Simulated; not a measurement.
# Cs3Dy4O9, r2SCAN: a self-consistent calculation at fixed positions

Program: an electronic-structure code (development build), plane waves with its own PAW datasets. The cell is a known structure type with other elements put in, at an estimated volume. It was generated, and needn't be a real material.

## Input

Lengths are in Å, energies in eV and positions fractional. Keys for the starting density, mixing and convergence are left out.

```yaml
crystal:
  lattice:
    - [6.374362, 0.0, 0.0]
    - [-3.187181, 5.52036, 0.0]
    - [-3.187181, 1.84012, 8.764701]
  atoms:
    - { symbol: Cs, position: [0.0, 0.0, 0.0] }
    - { symbol: Cs, position: [0.1626, 0.8374, 0.4878] }
    - { symbol: Cs, position: [0.5725, 0.4275, 0.7175] }
    - { symbol: Dy, position: [0.4244, 0.5756, 0.2732] }
    - { symbol: Dy, position: [0.8622, 0.1378, 0.5866] }
    - { symbol: Dy, position: [0.737, 0.263, 0.211] }
    - { symbol: Dy, position: [0.2974, 0.7026, 0.8922] }
    - { symbol: O, position: [0.156, 0.419, 0.738] }
    - { symbol: O, position: [0.581, 0.999, 0.738] }
    - { symbol: O, position: [0.001, 0.844, 0.738] }
    - { symbol: O, position: [0.115, 0.271, 0.408] }
    - { symbol: O, position: [0.729, 0.436, 0.408] }
    - { symbol: O, position: [0.564, 0.885, 0.408] }
    - { symbol: O, position: [0.052, 0.411, 0.09] }
    - { symbol: O, position: [0.589, 0.551, 0.09] }
    - { symbol: O, position: [0.449, 0.948, 0.09] }
kpoints:
  mp_grid: { grid: [4, 4, 2], shift: [0.5, 0.5, 0.0] }
magnetization:
  spin_polarized: false
scf:
  occupations: { method: methfessel_paxton, width: 0.0466 }
hamiltonian:
  pseudopotentials: { kind: paw }
  xc: r2scan
basis:
  ecutwfc: 500
```

## Result

- Free energy: -64643.9739 eV per cell, -4040.2484 eV per atom (its zero depends on the PAW datasets)
- Energy extrapolated to zero smearing: -64643.9721 eV per cell
- Valence electrons: 161
- k-points at the start of the run: 16
- Spin: not polarised

Electrons near each atom are the smooth valence density's integral over a sphere (radii in Å: Cs 1.40, Dy 1.40, O 0.95). The spheres may overlap, only waves up to 11 Å⁻¹ are summed, and the values aren't ionic charges.

| Atom | Electrons |
|---|---|
| Cs 1 | 6.75 |
| Cs 2 | 6.77 |
| Cs 3 | 6.74 |
| Dy 4 | 17.71 |
| Dy 5 | 17.73 |
| Dy 6 | 17.73 |
| Dy 7 | 17.65 |
| O 8 | 5.58 |
| O 9 | 5.58 |
| O 10 | 5.58 |
| O 11 | 5.58 |
| O 12 | 5.58 |
| O 13 | 5.58 |
| O 14 | 5.60 |
| O 15 | 5.60 |
| O 16 | 5.60 |

Long-wave Fourier components of the smooth valence density, as its integral over the cell times exp(-iG·r), in electrons:

| h k l | d, Å | Re | Im |
|---|---|---|---|
| 0 0 1 | 8.765 | -2.42 | -9.51 |
| 0 1 0 | 5.403 | -9.01 | -4.68 |
| 1 0 0 | 5.403 | -9.01 | 4.68 |
| 1 -1 -1 | 5.403 | -9.01 | -4.67 |
| 0 1 1 | 5.090 | -22.6 | 36.9 |
| 1 0 -1 | 5.090 | -22.6 | -36.9 |
| 1 -1 0 | 5.090 | -22.6 | 36.9 |
| 0 0 2 | 4.382 | -14.8 | -4.99 |
| 0 1 -1 | 4.227 | 2.46 | -2.98 |
| 1 0 1 | 4.227 | 2.44 | 2.99 |
| 1 -1 -2 | 4.227 | 2.44 | -3.00 |
| 0 1 2 | 3.808 | -7.77 | -4.80 |
| 1 0 -2 | 3.808 | -7.76 | 4.79 |
| 1 -1 1 | 3.808 | -7.78 | -4.78 |

This state isn't known to be the ground state.
